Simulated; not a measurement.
# Lu2, a composed functional: a self-consistent calculation at fixed positions

Program: an electronic-structure code (development build), plane waves with its own PAW datasets. The system is an isolated atom, molecule or cluster in a periodic box.

## Input

Lengths are in Å, energies in eV and positions fractional. Keys for the starting density, mixing and convergence are left out.

```yaml
crystal:
  lattice:
    - [12.862698, 0.0, 0.0]
    - [0.0, 11.154123, 0.0]
    - [0.0, 0.0, 12.964622]
  atoms:
    - { symbol: Lu, position: [0.626273, 0.151808, 0.115075] }
    - { symbol: Lu, position: [0.460188, 0.2262, 0.342154] }
kpoints:
  mp_grid: { grid: [1, 1, 1], shift: [0.0, 0.0, 0.0] }
magnetization:
  spin_polarized: false
scf:
  occupations: { method: fermi_dirac }
  lower_state_search: "off"
hamiltonian:
  pseudopotentials: { kind: paw }
  xc: { exchange: r2scan, correlation: pbesol }
basis:
  ecutwfc: 500
```

## Result

- Free energy: -29502.2497 eV per cell, -14751.1249 eV per atom (its zero depends on the PAW datasets)
- Energy extrapolated to zero smearing: -29502.1078 eV per cell
- Valence electrons: 50
- k-points at the start of the run: 1
- Spin: not polarised

Electrons near each atom are the smooth valence density's integral over a sphere (radii in Å: Lu 1.40). The spheres may overlap, only waves up to 11 Å⁻¹ are summed, and the values aren't ionic charges.

| Atom | Electrons |
|---|---|
| Lu 1 | 22.60 |
| Lu 2 | 22.60 |

Long-wave Fourier components of the smooth valence density, as its integral over the cell times exp(-iG·r), in electrons:

| h k l | d, Å | Re | Im |
|---|---|---|---|
| 0 0 1 | 12.965 | 4.93 | -36.5 |
| 1 0 0 | 12.863 | -40.6 | 11.3 |
| 0 1 0 | 11.154 | 17.5 | -43.4 |
| 1 0 1 | 9.131 | 6.34 | 45.9 |
| 1 0 -1 | 9.131 | -6.25 | -14.5 |
| 0 1 1 | 8.455 | -23.9 | -13.6 |
| 0 1 -1 | 8.455 | 40.3 | 10.2 |
| 1 1 0 | 8.427 | -5.00 | 44.6 |
| 1 -1 0 | 8.427 | -20.8 | -27.0 |
| 1 1 1 | 7.066 | 40.3 | 10.1 |
| 1 1 -1 | 7.066 | -24.7 | 0.56 |
| 1 -1 1 | 7.066 | -39.5 | 22.7 |
| 1 -1 -1 | 7.066 | 3.50 | -3.53 |
| 0 0 2 | 6.482 | -6.45 | -1.78 |

This state isn't known to be the ground state.
